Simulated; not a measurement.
# NdCd2S4K2, PBE: a self-consistent calculation at fixed positions

Program: an electronic-structure code (development build), plane waves with its own PAW datasets. The cell is a known structure type with other elements put in, at an estimated volume. It was generated, and needn't be a real material.

## Input

Lengths are in Å, energies in eV and positions fractional. Keys for the starting density, mixing and convergence are left out.

```yaml
crystal:
  lattice:
    - [0.0, 4.189665, 0.0]
    - [7.556175, -2.094833, 0.0]
    - [2.686329, 0.0, -7.401128]
  atoms:
    - { symbol: Nd, position: [0.0, 0.0, 0.0] }
    - { symbol: Cd, position: [0.31887, 0.63774, 0.9888] }
    - { symbol: Cd, position: [0.68113, 0.36226, 0.0112] }
    - { symbol: S, position: [0.4791, 0.9582, 0.7604] }
    - { symbol: S, position: [0.5209, 0.0418, 0.2396] }
    - { symbol: K, position: [0.13822, 0.27644, 0.4352] }
    - { symbol: K, position: [0.86178, 0.72356, 0.5648] }
    - { symbol: S, position: [0.2022, 0.4044, 0.8228] }
    - { symbol: S, position: [0.7978, 0.5956, 0.1772] }
kpoints:
  mp_grid: { grid: [5, 3, 3], shift: [0.0, 0.0, 0.5] }
magnetization:
  spin_polarized: false
scf:
  occupations: { method: cold, width: 0.163 }
  lower_state_search: "off"
hamiltonian:
  pseudopotentials: { kind: paw }
  xc: pbe
basis:
  ecutwfc: 420
```

## Result

- Free energy: -30531.1490 eV per cell, -3392.3499 eV per atom (its zero depends on the PAW datasets)
- Energy extrapolated to zero smearing: -30531.1031 eV per cell
- Valence electrons: 96
- k-points at the start of the run: 23
- Spin: not polarised

Electrons near each atom are the smooth valence density's integral over a sphere (radii in Å: Nd 1.40, Cd 1.40, S 1.32, K 1.40). The spheres may overlap, only waves up to 11 Å⁻¹ are summed, and the values aren't ionic charges.

| Atom | Electrons |
|---|---|
| Nd 1 | 11.55 |
| Cd 2 | 18.95 |
| Cd 3 | 18.95 |
| S 4 | 5.34 |
| S 5 | 5.34 |
| K 6 | 7.82 |
| K 7 | 7.82 |
| S 8 | 5.41 |
| S 9 | 5.41 |

Long-wave Fourier components of the smooth valence density, as its integral over the cell times exp(-iG·r), in electrons:

| h k l | d, Å | Re | Im |
|---|---|---|---|
| 0 0 1 | 7.401 | 39.8 | 0.00 |
| 0 1 0 | 7.103 | -12.9 | 0.00 |
| 0 1 1 | 6.312 | -18.0 | 0.00 |
| 0 1 -1 | 4.426 | -7.36 | 0.00 |
| 1 0 0 | 4.019 | -1.86 | 0.00 |
| 1 -1 0 | 4.019 | -1.86 | 0.00 |
| 0 1 2 | 3.867 | -7.50 | 0.00 |
| 0 2 1 | 3.738 | 9.31 | 0.00 |
| 0 0 2 | 3.701 | 34.7 | 0.00 |
| 1 0 1 | 3.684 | -5.60 | 0.00 |
| 1 -1 -1 | 3.684 | -5.60 | 0.00 |
| 0 2 0 | 3.551 | 0.82 | 0.00 |
| 1 0 -1 | 3.397 | -15.6 | 0.00 |
| 1 -1 1 | 3.397 | -15.6 | 0.00 |

This state isn't known to be the ground state.
